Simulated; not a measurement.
# Ge2Tb2Ti2, HSE06: a self-consistent calculation at fixed positions

Program: an electronic-structure code (development build), plane waves with its own PAW datasets. The cell matches entry 1522161 of the Crystallography Open Database, at 1.038 times its volume per atom.

## Input

Lengths are in Å, energies in eV and positions fractional. Keys for the starting density, mixing and convergence are left out.

```yaml
crystal:
  lattice:
    - [4.10993705, 0.0, 0.0]
    - [0.0, 4.10993705, 0.0]
    - [0.0, 0.0, 7.76928973]
  atoms:
    - { symbol: Ge, position: [0.25, 0.25, 0.2427], spin: 0.0 }
    - { symbol: Ge, position: [0.75, 0.75, 0.7573], spin: 0.0 }
    - { symbol: Tb, position: [0.25, 0.25, 0.6526], spin: 6.0 }
    - { symbol: Tb, position: [0.75, 0.75, 0.3474], spin: 6.0 }
    - { symbol: Ti, position: [0.75, 0.25, 0.0], spin: 1.0 }
    - { symbol: Ti, position: [0.25, 0.75, 0.0], spin: 1.0 }
kpoints:
  mp_grid: { grid: [5, 5, 3], shift: [0, 0, 0] }
magnetization:
  spin_polarized: true
scf:
  occupations: { method: fermi_dirac }
hamiltonian:
  pseudopotentials: { kind: paw }
  xc: hse06
basis:
  ecutwfc: 420
```

## Result

- Free energy: -33485.5482 eV per cell, -5580.9247 eV per atom (its zero depends on the PAW datasets)
- Energy extrapolated to zero smearing: -33485.5197 eV per cell
- Valence electrons: 90
- k-points at the start of the run: 12
- Spin: collinear
- Total spin moment of the cell: about 10.9 μB

Electrons near each atom are the smooth valence density's integral over a sphere (radii in Å: Ge 1.40, Tb 1.40, Ti 1.40). The spheres may overlap, only waves up to 11 Å⁻¹ are summed, and the values aren't ionic charges. The spin moments are the program's own, from other spheres that don't overlap.

| Atom | Electrons | Spin moment, μB |
|---|---|---|
| Ge 1 | 13.14 | -0.02 |
| Ge 2 | 13.14 | -0.02 |
| Tb 3 | 16.64 | 6.23 |
| Tb 4 | 16.64 | 6.23 |
| Ti 5 | 10.75 | -0.87 |
| Ti 6 | 10.75 | -0.87 |

Long-wave Fourier components of the smooth valence density, as its integral over the cell times exp(-iG·r), in electrons:

| h k l | d, Å | Re | Im |
|---|---|---|---|
| 0 0 1 | 7.769 | 3.35 | 0.00 |
| 0 0 2 | 3.885 | -14.1 | 0.00 |
| 0 1 1 | 3.633 | -0.03 | 0.00 |
| 0 1 -1 | 3.633 | 0.03 | 0.00 |
| 1 0 1 | 3.633 | -0.03 | 0.00 |
| 1 0 -1 | 3.633 | 0.03 | 0.00 |
| 1 1 0 | 2.906 | -27.4 | 0.00 |
| 1 -1 0 | 2.906 | 27.4 | 0.00 |
| 0 1 2 | 2.823 | -22.1 | 0.00 |
| 0 1 -2 | 2.823 | 22.1 | 0.00 |
| 1 0 2 | 2.823 | -22.1 | 0.00 |
| 1 0 -2 | 2.823 | 22.1 | 0.00 |
| 1 1 1 | 2.722 | 24.5 | 0.00 |
| 1 1 -1 | 2.722 | 24.5 | 0.00 |

This state isn't known to be the ground state. A hybrid can settle in a wrong state on a partly filled d or f shell, so these values are doubtful.
